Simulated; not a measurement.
# NSm, PBE: a self-consistent calculation at fixed positions

Program: an electronic-structure code (development build), plane waves with its own PAW datasets. The cell is a known structure type with other elements put in, at an estimated volume. It was generated, and needn't be a real material.

## Input

Lengths are in Å, energies in eV and positions fractional. Keys for the starting density, mixing and convergence are left out.

```yaml
crystal:
  lattice:
    - [0.0, 2.76902, 2.76902]
    - [2.76902, 0.0, 2.76902]
    - [2.76902, 2.76902, 0.0]
  atoms:
    - { symbol: "N", position: [0.5, 0.5, 0.5] }
    - { symbol: Sm, position: [0.0, 0.0, 0.0] }
kpoints:
  mp_grid: { grid: [6, 6, 6], shift: [0.0, 0.0, 0.0] }
magnetization:
  spin_polarized: false
scf:
  occupations: { method: fermi_dirac, width: 0.1167 }
  lower_state_search: "off"
hamiltonian:
  pseudopotentials: { kind: paw }
  xc: pbe
basis:
  ecutwfc: 420
```

## Result

- Free energy: -8625.9338 eV per cell, -4312.9669 eV per atom (its zero depends on the PAW datasets)
- Energy extrapolated to zero smearing: -8625.4553 eV per cell
- Valence electrons: 21
- k-points at the start of the run: 16
- Spin: not polarised

Electrons near each atom are the smooth valence density's integral over a sphere (radii in Å: N 1.02, Sm 1.40). The spheres may overlap, only waves up to 11 Å⁻¹ are summed, and the values aren't ionic charges.

| Atom | Electrons |
|---|---|
| N 1 | 4.54 |
| Sm 2 | 13.52 |

Long-wave Fourier components of the smooth valence density, as its integral over the cell times exp(-iG·r), in electrons:

| h k l | d, Å | Re | Im |
|---|---|---|---|
| 0 0 1 | 3.197 | 5.50 | 0.00 |
| 0 1 0 | 3.197 | 5.50 | 0.00 |
| 1 0 0 | 3.197 | 5.50 | 0.00 |
| 1 1 1 | 3.197 | 5.50 | 0.00 |
| 0 1 1 | 2.769 | 11.2 | 0.00 |
| 1 0 1 | 2.769 | 11.2 | 0.00 |
| 1 1 0 | 2.769 | 11.2 | 0.00 |
| 0 1 -1 | 1.958 | 6.76 | 0.00 |
| 1 0 -1 | 1.958 | 6.76 | 0.00 |
| 1 1 2 | 1.958 | 6.76 | 0.00 |
| 1 -1 0 | 1.958 | 6.76 | 0.00 |
| 1 2 1 | 1.958 | 6.76 | 0.00 |
| 2 1 1 | 1.958 | 6.76 | 0.00 |
| 0 1 2 | 1.670 | 2.25 | 0.00 |

This state isn't known to be the ground state.
